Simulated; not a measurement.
# Rh3In3La3, PBE: a self-consistent calculation at fixed positions

Program: an electronic-structure code (development build), plane waves with its own PAW datasets. The cell is a known structure type with other elements put in, at an estimated volume. It was generated, and needn't be a real material.

## Input

Lengths are in Å, energies in eV and positions fractional. Keys for the starting density, mixing and convergence are left out.

```yaml
crystal:
  lattice:
    - [7.4815135, 0.0, 0.0]
    - [-3.74075675, 6.47918252, 0.0]
    - [0.0, 0.0, 4.17791292]
  atoms:
    - { symbol: Rh, position: [0.0, 0.0, 0.5] }
    - { symbol: In, position: [0.245, 0.0, 0.0] }
    - { symbol: In, position: [0.755, 0.755, 0.0] }
    - { symbol: In, position: [0.0, 0.245, 0.0] }
    - { symbol: Rh, position: [0.3333, 0.6667, 0.0] }
    - { symbol: Rh, position: [0.6667, 0.3333, 0.0] }
    - { symbol: La, position: [0.585, 0.0, 0.5] }
    - { symbol: La, position: [0.415, 0.415, 0.5] }
    - { symbol: La, position: [0.0, 0.585, 0.5] }
kpoints:
  mp_grid: { grid: [3, 3, 4], shift: [0.0, 0.0, 0.0] }
magnetization:
  spin_polarized: false
scf:
  occupations: { method: fermi_dirac }
hamiltonian:
  pseudopotentials: { kind: paw }
  xc: pbe
basis:
  ecutwfc: 420
```

## Result

- Free energy: -54758.9546 eV per cell, -6084.3283 eV per atom (its zero depends on the PAW datasets)
- Energy extrapolated to zero smearing: -54758.8379 eV per cell
- Valence electrons: 123
- k-points at the start of the run: 12
- Spin: not polarised

Electrons near each atom are the smooth valence density's integral over a sphere (radii in Å: Rh 1.40, In 1.40, La 1.40). The spheres may overlap, only waves up to 11 Å⁻¹ are summed, and the values aren't ionic charges.

| Atom | Electrons |
|---|---|
| Rh 1 | 16.33 |
| In 2 | 11.62 |
| In 3 | 11.62 |
| In 4 | 11.62 |
| Rh 5 | 16.28 |
| Rh 6 | 16.28 |
| La 7 | 8.30 |
| La 8 | 8.30 |
| La 9 | 8.30 |

Long-wave Fourier components of the smooth valence density, as its integral over the cell times exp(-iG·r), in electrons:

| h k l | d, Å | Re | Im |
|---|---|---|---|
| 0 1 0 | 6.479 | 5.87 | 0.00 |
| 1 0 0 | 6.479 | 5.87 | 0.00 |
| 1 -1 0 | 6.479 | 5.86 | 0.00 |
| 0 0 1 | 4.178 | 23.3 | 0.00 |
| 1 1 0 | 3.741 | 22.5 | -6.88 |
| 1 -2 0 | 3.741 | 22.5 | -6.88 |
| 2 -1 0 | 3.741 | 22.5 | 6.88 |
| 0 1 1 | 3.511 | -11.5 | 0.00 |
| 0 1 -1 | 3.511 | -11.5 | 0.00 |
| 1 0 1 | 3.511 | -11.5 | 0.00 |
| 1 0 -1 | 3.511 | -11.5 | 0.00 |
| 1 -1 1 | 3.511 | -11.5 | 0.00 |
| 1 -1 -1 | 3.511 | -11.5 | 0.00 |
| 0 2 0 | 3.240 | 0.86 | 0.00 |

This state isn't known to be the ground state.
